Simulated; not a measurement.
# O8Te2Se2, a composed functional: a self-consistent calculation at fixed positions

Program: an electronic-structure code (development build), plane waves with its own PAW datasets. The cell is disordered. It was generated, and needn't be a real material.

## Input

Lengths are in Å, energies in eV and positions fractional. Keys for the starting density, mixing and convergence are left out.

```yaml
crystal:
  lattice:
    - [4.599587, 0.559397, -0.008778]
    - [-0.859917, 7.285827, -0.023302]
    - [-0.509198, 0.151215, 5.958485]
  atoms:
    - { symbol: O, position: [0.048697, 0.187013, 0.255649] }
    - { symbol: Te, position: [0.494566, 0.044954, 0.048084] }
    - { symbol: O, position: [0.337882, 0.180131, 0.630383] }
    - { symbol: O, position: [0.325821, 0.728977, 0.257305] }
    - { symbol: O, position: [0.879749, 0.118169, 0.599984] }
    - { symbol: O, position: [0.984482, 0.860659, 0.961707] }
    - { symbol: Se, position: [0.822396, 0.501409, 0.880013] }
    - { symbol: Te, position: [0.609222, 0.407079, 0.3516] }
    - { symbol: O, position: [0.29701, 0.468343, 0.701026] }
    - { symbol: O, position: [0.367052, 0.696948, 0.916259] }
    - { symbol: O, position: [0.368328, 0.820559, 0.594514] }
    - { symbol: Se, position: [0.848019, 0.803163, 0.415658] }
kpoints:
  mp_grid: { grid: [4, 3, 3], shift: [0.5, 0.5, 0.0] }
magnetization:
  spin_polarized: false
scf:
  occupations: { method: fermi_dirac }
  lower_state_search: "off"
hamiltonian:
  pseudopotentials: { kind: paw }
  xc: { exchange: b88, correlation: none }
basis:
  ecutwfc: 420
```

## Result

- Free energy: -29176.5685 eV per cell, -2431.3807 eV per atom (its zero depends on the PAW datasets)
- Energy extrapolated to zero smearing: -29176.3825 eV per cell
- Valence electrons: 112
- k-points at the start of the run: 18
- Spin: not polarised

Electrons near each atom are the smooth valence density's integral over a sphere (radii in Å: O 0.95, Te 1.40, Se 1.40). The spheres may overlap, only waves up to 11 Å⁻¹ are summed, and the values aren't ionic charges.

| Atom | Electrons |
|---|---|
| O 1 | 5.27 |
| Te 2 | 13.50 |
| O 3 | 5.17 |
| O 4 | 5.27 |
| O 5 | 5.18 |
| O 6 | 5.24 |
| Se 7 | 14.39 |
| Te 8 | 13.59 |
| O 9 | 5.22 |
| O 10 | 5.20 |
| O 11 | 5.21 |
| Se 12 | 14.33 |

Long-wave Fourier components of the smooth valence density, as the integral over the cell of the density times exp(-iG·r), in electrons:

| h k l | d, Å | Re | Im |
|---|---|---|---|
| 0 1 0 | 7.333 | -1.34 | 7.36 |
| 0 0 1 | 5.958 | -1.90 | -3.48 |
| 0 1 1 | 4.699 | 1.23 | -6.86 |
| 1 0 0 | 4.617 | -7.67 | 10.5 |
| 0 1 -1 | 4.553 | 0.10 | 8.35 |
| 1 1 0 | 3.918 | 2.45 | -2.97 |
| 1 -1 0 | 3.896 | 0.37 | -14.5 |
| 1 0 -1 | 3.807 | -9.94 | -7.10 |
| 0 2 0 | 3.666 | 1.87 | 5.46 |
| 1 0 1 | 3.510 | 2.73 | 1.24 |
| 1 -1 -1 | 3.400 | -18.8 | 0.93 |
| 1 1 -1 | 3.357 | -12.4 | -1.78 |
| 1 1 1 | 3.196 | -6.09 | -14.4 |
| 0 2 1 | 3.168 | 26.8 | 1.09 |

This state isn't known to be the ground state.
